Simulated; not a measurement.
# Cu4S4Bi2, LDA +U: a self-consistent calculation at fixed positions

Program: an electronic-structure code (development build), plane waves with its own PAW datasets. The cell is a known structure type with other elements put in, at an estimated volume. It was generated, and needn't be a real material.

## Input

Lengths are in Å, energies in eV and positions fractional. Keys for the starting density, mixing and convergence are left out.

```yaml
crystal:
  lattice:
    - [3.933806, 3.933806, 0.0]
    - [-3.933806, 3.933806, 0.0]
    - [1.966903, 1.966903, -6.623774]
  atoms:
    - { symbol: Cu, position: [0.0, 0.75, 0.5] }
    - { symbol: Cu, position: [0.5, 0.25, 0.5] }
    - { symbol: Cu, position: [0.0, 0.25, 0.5] }
    - { symbol: Cu, position: [0.5, 0.75, 0.5] }
    - { symbol: S, position: [0.36, 0.0, 0.28] }
    - { symbol: S, position: [0.86, 0.5, 0.28] }
    - { symbol: S, position: [0.14, 0.5, 0.72] }
    - { symbol: S, position: [0.64, 0.0, 0.72] }
    - { symbol: Bi, position: [0.0, 0.0, 0.0] }
    - { symbol: Bi, position: [0.5, 0.5, 0.0] }
kpoints:
  mp_grid: { grid: [4, 3, 3], shift: [0.0, 0.5, 0.0] }
magnetization:
  spin_polarized: true
scf:
  occupations: { method: fermi_dirac }
hamiltonian:
  pseudopotentials: { kind: paw }
  xc: lda
  hubbard:
    projectors: all-electron-ortho-atomic
    sites: [{ species: Cu, l: d, u_eff: 5.34 }]
    double_counting: amf
basis:
  ecutwfc: 420
```

## Result

- Free energy: -53871.8218 eV per cell, -5387.1822 eV per atom (its zero depends on the PAW datasets)
- Energy extrapolated to zero smearing: -53871.7255 eV per cell
- Valence electrons: 130
- k-points at the start of the run: 14
- Spin: collinear, with every site's spin moment under 0.01 μB

Electrons near each atom are the smooth valence density's integral over a sphere (radii in Å: Cu 1.40, S 1.32, Bi 1.40). The spheres may overlap, only waves up to 11 Å⁻¹ are summed, and the values aren't ionic charges.

| Atom | Electrons |
|---|---|
| Cu 1 | 18.49 |
| Cu 2 | 18.49 |
| Cu 3 | 18.49 |
| Cu 4 | 18.49 |
| S 5 | 5.23 |
| S 6 | 5.23 |
| S 7 | 5.23 |
| S 8 | 5.23 |
| Bi 9 | 12.55 |
| Bi 10 | 12.55 |

Long-wave Fourier components of the smooth valence density, as its integral over the cell times exp(-iG·r), in electrons:

| h k l | d, Å | Re | Im |
|---|---|---|---|
| 0 0 1 | 6.624 | -49.6 | 0.00 |
| 1 1 0 | 3.771 | 10.1 | 0.00 |
| 1 1 1 | 3.771 | 10.1 | 0.00 |
| 1 -1 0 | 3.771 | 10.1 | 0.00 |
| 1 -1 1 | 3.771 | 10.1 | 0.00 |
| 0 0 2 | 3.312 | 66.6 | 0.00 |
| 1 1 2 | 2.937 | 23.9 | 0.00 |
| 1 1 -1 | 2.937 | 23.9 | 0.00 |
| 1 -1 2 | 2.937 | 23.9 | 0.00 |
| 1 -1 -1 | 2.937 | 23.9 | 0.00 |
| 0 2 0 | 2.782 | -32.9 | 0.00 |
| 2 0 1 | 2.782 | -32.9 | 0.00 |
| 0 2 1 | 2.565 | 65.4 | 0.00 |
| 0 2 -1 | 2.565 | 65.4 | 0.00 |

This state isn't known to be the ground state.
